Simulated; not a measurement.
# K2NaCrSe6, r2SCAN: a self-consistent calculation at fixed positions

Program: an electronic-structure code (development build), plane waves with its own PAW datasets. The cell is a known structure type with other elements put in, then strained and with its atoms displaced. It was generated, and needn't be a real material.

## Input

Lengths are in Å, energies in eV and positions fractional. Keys for the starting density, mixing and convergence are left out.

```yaml
crystal:
  lattice:
    - [0.036951, 4.740003, 4.75501]
    - [4.732017, 0.047931, 4.744029]
    - [4.768695, 4.7657, 0.011253]
  atoms:
    - { symbol: K, position: [0.238351, 0.262816, 0.247301] }
    - { symbol: K, position: [0.730513, 0.748054, 0.762501] }
    - { symbol: Na, position: [0.505531, 0.505639, 0.484298] }
    - { symbol: Cr, position: [0.006037, 0.002376, 0.990148] }
    - { symbol: Se, position: [0.769373, 0.233611, 0.22642] }
    - { symbol: Se, position: [0.225602, 0.777435, 0.22458] }
    - { symbol: Se, position: [0.224542, 0.750185, 0.787486] }
    - { symbol: Se, position: [0.771841, 0.218908, 0.783477] }
    - { symbol: Se, position: [0.230385, 0.238042, 0.75473] }
    - { symbol: Se, position: [0.78324, 0.769355, 0.213219] }
kpoints:
  mp_grid: { grid: [4, 4, 4], shift: [0.0, 0.5, 0.0] }
magnetization:
  spin_polarized: false
scf:
  occupations: { method: methfessel_paxton, width: 0.1961 }
  lower_state_search: "off"
hamiltonian:
  pseudopotentials: { kind: paw }
  xc: r2scan
basis:
  ecutwfc: 500
```

## Result

- Free energy: -40825.8673 eV per cell, -4082.5867 eV per atom (its zero depends on the PAW datasets)
- Energy extrapolated to zero smearing: -40825.8712 eV per cell
- Valence electrons: 137
- k-points at the start of the run: 32
- Spin: not polarised

Electrons near each atom are the smooth valence density's integral over a sphere (radii in Å: K 1.40, Na 1.40, Cr 1.40, Se 1.40). The spheres may overlap, only waves up to 11 Å⁻¹ are summed, and the values aren't ionic charges.

| Atom | Electrons |
|---|---|
| K 1 | 7.87 |
| K 2 | 7.88 |
| Na 3 | 8.74 |
| Cr 4 | 15.24 |
| Se 5 | 15.15 |
| Se 6 | 15.20 |
| Se 7 | 15.19 |
| Se 8 | 15.26 |
| Se 9 | 15.16 |
| Se 10 | 15.19 |

Long-wave Fourier components of the smooth valence density, as its integral over the cell times exp(-iG·r), in electrons:

| h k l | d, Å | Re | Im |
|---|---|---|---|
| 1 1 1 | 5.504 | 15.3 | 0.04 |
| 0 0 1 | 5.487 | 19.0 | -0.08 |
| 1 0 0 | 5.447 | 16.4 | -0.32 |
| 0 1 0 | 5.430 | 12.8 | 0.18 |
| 1 1 0 | 4.744 | 33.6 | 2.10 |
| 0 1 1 | 4.731 | 33.4 | 3.45 |
| 1 0 1 | 4.728 | 34.1 | 1.19 |
| 1 1 2 | 3.371 | 6.71 | 5.88 |
| 2 1 1 | 3.357 | 6.59 | 2.28 |
| 1 2 1 | 3.350 | 5.63 | -2.04 |
| 1 0 -1 | 3.350 | 6.92 | 2.06 |
| 0 1 -1 | 3.341 | 6.57 | 2.43 |
| 1 -1 0 | 3.319 | 6.17 | 1.56 |
| 2 1 2 | 2.868 | -0.22 | 0.27 |

This state isn't known to be the ground state.
